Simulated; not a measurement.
# Ni2Cl4, LDA: a self-consistent calculation at fixed positions

Program: an electronic-structure code (development build), plane waves with its own PAW datasets. The cell is a known structure type with other elements put in, at an estimated volume. It was generated, and needn't be a real material.

## Input

Lengths are in Å, energies in eV and positions fractional. Keys for the starting density, mixing and convergence are left out.

```yaml
crystal:
  lattice:
    - [1.799311, 3.116497, 0.0]
    - [5.397931, -3.116497, 0.0]
    - [0.0, -2.077662, 5.685284]
  atoms:
    - { symbol: Ni, position: [0.0, 0.0, 0.0] }
    - { symbol: Ni, position: [0.5, 0.5, 0.0] }
    - { symbol: Cl, position: [0.375, 0.875, 0.75] }
    - { symbol: Cl, position: [0.875, 0.375, 0.75] }
    - { symbol: Cl, position: [0.125, 0.625, 0.25] }
    - { symbol: Cl, position: [0.625, 0.125, 0.25] }
kpoints:
  mp_grid: { grid: [5, 3, 3], shift: [0.0, 0.5, 0.5] }
magnetization:
  spin_polarized: true
  magnetic_field: -45.73
scf:
  occupations: { method: fermi_dirac, width: 0.0327 }
hamiltonian:
  pseudopotentials: { kind: paw }
  xc: lda
basis:
  ecutwfc: 420
```

## Result

- Free energy: -15725.1383 eV per cell, -2620.8564 eV per atom (its zero depends on the PAW datasets)
- Energy extrapolated to zero smearing: -15725.1383 eV per cell
- Valence electrons: 64
- k-points at the start of the run: 23
- Spin: collinear
- Total spin moment of the cell: about -4.0 μB

Electrons near each atom are the smooth valence density's integral over a sphere (radii in Å: Ni 1.38, Cl 1.28). The spheres may overlap, only waves up to 11 Å⁻¹ are summed, and the values aren't ionic charges. The spin moments are the program's own, from other spheres that don't overlap.

| Atom | Electrons | Spin moment, μB |
|---|---|---|
| Ni 1 | 17.12 | -1.45 |
| Ni 2 | 17.12 | -1.45 |
| Cl 3 | 6.11 | -0.23 |
| Cl 4 | 6.11 | -0.23 |
| Cl 5 | 6.11 | -0.23 |
| Cl 6 | 6.11 | -0.23 |

Long-wave Fourier components of the smooth valence density, as its integral over the cell times exp(-iG·r), in electrons:

| h k l | d, Å | Re | Im |
|---|---|---|---|
| 0 0 1 | 5.685 | 32.6 | 0.00 |
| 1 1 0 | 3.066 | 27.2 | 0.00 |
| 1 -1 -1 | 3.066 | 27.2 | 0.00 |
| 0 2 0 | 3.066 | 27.2 | 0.00 |
| 1 1 -1 | 2.927 | 13.3 | 0.00 |
| 1 -1 0 | 2.927 | 13.3 | 0.00 |
| 0 2 1 | 2.927 | 13.3 | 0.00 |
| 0 0 2 | 2.843 | 13.6 | 0.00 |
| 0 2 -1 | 2.516 | 34.7 | 0.00 |
| 1 1 1 | 2.516 | 34.7 | 0.00 |
| 1 -1 -2 | 2.516 | 34.7 | 0.00 |
| 1 1 -2 | 2.301 | 23.1 | 0.00 |
| 1 -1 1 | 2.301 | 23.1 | 0.00 |
| 0 2 2 | 2.301 | 23.1 | 0.00 |

This state isn't known to be the ground state.
